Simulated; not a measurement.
# O2SeH, PBE: a self-consistent calculation at fixed positions

Program: an electronic-structure code (development build), plane waves with its own PAW datasets. The system is an isolated atom, molecule or cluster in a periodic box.

## Input

Lengths are in Å, energies in eV and positions fractional. Keys for the starting density, mixing and convergence are left out.

```yaml
crystal:
  lattice:
    - [11.528554, 0.0, 0.0]
    - [0.0, 12.308575, 0.0]
    - [0.0, 0.0, 10.651558]
  atoms:
    - { symbol: O, position: [0.474413632, 0.599634493, 0.439198367] }
    - { symbol: Se, position: [0.592504077, 0.522078589, 0.532678012] }
    - { symbol: O, position: [0.503357694, 0.400365507, 0.560801633], spin: 1.0 }
    - { symbol: H, position: [0.407495923, 0.569616192, 0.4724577] }
kpoints:
  mp_grid: { grid: [1, 1, 1], shift: [0.0, 0.0, 0.0] }
magnetization:
  spin_polarized: true
scf:
  occupations: { method: gaussian, width: 0.1232 }
hamiltonian:
  pseudopotentials: { kind: paw }
  xc: pbe
basis:
  ecutwfc: 420
```

## Result

- Free energy: -6616.0127 eV per cell, -1654.0032 eV per atom (its zero depends on the PAW datasets)
- Energy extrapolated to zero smearing: -6616.0127 eV per cell
- Valence electrons: 29
- k-points at the start of the run: 1
- Spin: collinear
- Total spin moment of the cell: about 1.0 μB

Electrons near each atom are the smooth valence density's integral over a sphere (radii in Å: O 0.95, Se 1.40, H 0.66). The spheres may overlap, only waves up to 11 Å⁻¹ are summed, and the values aren't ionic charges. The spin moments are the program's own, from other spheres that don't overlap.

| Atom | Electrons | Spin moment, μB |
|---|---|---|
| O 1 | 5.78 | 0.02 |
| Se 2 | 15.08 | 0.13 |
| O 3 | 5.41 | 0.37 |
| H 4 | 1.16 | 0.00 |

Long-wave Fourier components of the smooth valence density, as its integral over the cell times exp(-iG·r), in electrons:

| h k l | d, Å | Re | Im |
|---|---|---|---|
| 0 1 0 | 12.309 | -25.7 | 2.42 |
| 1 0 0 | 11.529 | -25.5 | 7.04 |
| 0 0 1 | 10.652 | -26.8 | 2.92 |
| 1 1 0 | 8.414 | 22.1 | -8.92 |
| 1 -1 0 | 8.414 | 22.7 | -5.03 |
| 0 1 1 | 8.054 | 26.1 | -5.11 |
| 0 1 -1 | 8.054 | 21.6 | 0.53 |
| 1 0 1 | 7.824 | 21.4 | -9.09 |
| 1 0 -1 | 7.824 | 25.6 | -4.29 |
| 1 1 1 | 6.603 | -20.8 | 10.4 |
| 1 1 -1 | 6.603 | -20.1 | 6.58 |
| 1 -1 1 | 6.603 | -16.9 | 7.54 |
| 1 -1 -1 | 6.603 | -25.3 | 2.04 |
| 0 2 0 | 6.154 | 17.5 | -4.39 |

This state isn't known to be the ground state.
